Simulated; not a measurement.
# I4Ge, a composed functional: a self-consistent calculation at fixed positions

Program: an electronic-structure code (development build), plane waves with its own PAW datasets. The cell is a known structure type with other elements put in, then strained and with its atoms displaced. It was generated, and needn't be a real material.

## Input

Lengths are in Å, energies in eV and positions fractional. Keys for the starting density, mixing and convergence are left out.

```yaml
crystal:
  lattice:
    - [-4.128014, 4.101561, 4.068641]
    - [4.157836, -4.094483, 4.091387]
    - [4.082198, 4.048667, -4.061564]
  atoms:
    - { symbol: I, position: [0.343415, 0.362745, 0.356697] }
    - { symbol: I, position: [0.638979, 0.962832, 0.013695] }
    - { symbol: I, position: [0.982862, 0.979735, 0.650111] }
    - { symbol: I, position: [0.964381, 0.606787, 0.953896] }
    - { symbol: Ge, position: [0.940793, 0.953728, 0.950334] }
kpoints:
  mp_grid: { grid: [3, 3, 3], shift: [0.0, 0.0, 0.5] }
magnetization:
  spin_polarized: false
scf:
  occupations: { method: fermi_dirac }
  lower_state_search: "off"
hamiltonian:
  pseudopotentials: { kind: paw }
  xc: { exchange: { rpbe: 0.67, b88: 0.33 }, correlation: pbe }
basis:
  ecutwfc: 420
```

## Result

- Free energy: -34407.8999 eV per cell, -6881.5800 eV per atom (its zero depends on the PAW datasets)
- Energy extrapolated to zero smearing: -34407.8997 eV per cell
- Valence electrons: 82
- k-points at the start of the run: 14
- Spin: not polarised

Electrons near each atom are the smooth valence density's integral over a sphere (radii in Å: I 1.40, Ge 1.40). The spheres may overlap, only waves up to 11 Å⁻¹ are summed, and the values aren't ionic charges.

| Atom | Electrons |
|---|---|
| I 1 | 15.03 |
| I 2 | 15.15 |
| I 3 | 15.20 |
| I 4 | 15.09 |
| Ge 5 | 13.23 |

Long-wave Fourier components of the smooth valence density, as its integral over the cell times exp(-iG·r), in electrons:

| h k l | d, Å | Re | Im |
|---|---|---|---|
| 1 -1 0 | 5.827 | 25.6 | 4.07 |
| 0 1 0 | 5.819 | 19.2 | 6.64 |
| 1 0 -1 | 5.777 | 23.8 | -1.29 |
| 1 0 0 | 5.771 | 22.5 | 8.14 |
| 0 0 1 | 5.762 | 22.3 | 6.91 |
| 0 1 -1 | 5.761 | 25.2 | 2.92 |
| 1 -1 -1 | 4.120 | -22.6 | -0.14 |
| 1 1 -1 | 4.080 | -21.5 | -2.93 |
| 1 -1 1 | 4.075 | -12.6 | 3.76 |
| 1 -2 0 | 3.372 | 10.2 | 25.8 |
| 2 -1 -1 | 3.357 | 4.14 | -24.6 |
| 0 1 1 | 3.349 | -0.68 | 30.5 |
| 1 -2 1 | 3.348 | 11.1 | 34.1 |
| 0 2 -1 | 3.348 | 6.97 | -21.1 |

This state isn't known to be the ground state.
